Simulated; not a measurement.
# Yb2Au2Sb2, a composed functional: a self-consistent calculation at fixed positions

Program: an electronic-structure code (development build), plane waves with its own PAW datasets. The cell is disordered. It was generated, and needn't be a real material.

## Input

Lengths are in Å, energies in eV and positions fractional. Keys for the starting density, mixing and convergence are left out.

```yaml
crystal:
  lattice:
    - [5.264355, -0.07153, 0.192446]
    - [0.516551, 5.295964, -0.023251]
    - [0.049879, -0.63137, 5.005616]
  atoms:
    - { symbol: Yb, position: [0.794762, 0.019686, 0.548464] }
    - { symbol: Yb, position: [0.334068, 0.912017, 0.135242] }
    - { symbol: Au, position: [0.009248, 0.450595, 0.328238] }
    - { symbol: Au, position: [0.505396, 0.465275, 0.38585] }
    - { symbol: Sb, position: [0.391448, 0.37327, 0.877622] }
    - { symbol: Sb, position: [0.916619, 0.590945, 0.853061] }
kpoints:
  mp_grid: { grid: [4, 4, 4], shift: [0.0, 0.0, 0.5] }
magnetization:
  spin_polarized: false
scf:
  occupations: { method: fermi_dirac }
  lower_state_search: "off"
hamiltonian:
  pseudopotentials: { kind: paw }
  xc: { exchange: { b88: 0.3, rpbe: 0.7 }, correlation: pbe }
basis:
  ecutwfc: 420
```

## Result

- Free energy: -66964.0871 eV per cell, -11160.6812 eV per atom (its zero depends on the PAW datasets)
- Energy extrapolated to zero smearing: -66963.9848 eV per cell
- Valence electrons: 116
- k-points at the start of the run: 32
- Spin: not polarised

Electrons near each atom are the smooth valence density's integral over a sphere (radii in Å: Yb 1.40, Au 1.40, Sb 1.40). The spheres may overlap, only waves up to 11 Å⁻¹ are summed, and the values aren't ionic charges.

| Atom | Electrons |
|---|---|
| Yb 1 | 22.12 |
| Yb 2 | 22.13 |
| Au 3 | 18.12 |
| Au 4 | 18.12 |
| Sb 5 | 13.42 |
| Sb 6 | 13.34 |

Long-wave Fourier components of the smooth valence density, as the integral over the cell of the density times exp(-iG·r), in electrons:

| h k l | d, Å | Re | Im |
|---|---|---|---|
| 0 1 0 | 5.256 | -11.8 | -2.23 |
| 1 0 0 | 5.241 | -3.61 | 0.03 |
| 0 0 1 | 4.995 | -9.38 | -15.5 |
| 1 1 0 | 3.891 | -1.58 | 8.70 |
| 0 1 -1 | 3.887 | -4.15 | 8.85 |
| 1 0 1 | 3.728 | -24.7 | -21.9 |
| 1 -1 0 | 3.554 | -7.21 | 0.62 |
| 1 0 -1 | 3.514 | 9.41 | -34.9 |
| 0 1 1 | 3.403 | 1.58 | 12.2 |
| 1 1 -1 | 3.154 | 10.9 | -16.8 |
| 1 -1 1 | 3.092 | -13.5 | -9.32 |
| 1 1 1 | 2.992 | -38.5 | -21.4 |
| 1 -1 -1 | 2.733 | -8.91 | -40.0 |
| 0 2 0 | 2.628 | 41.8 | 20.6 |

This state isn't known to be the ground state.
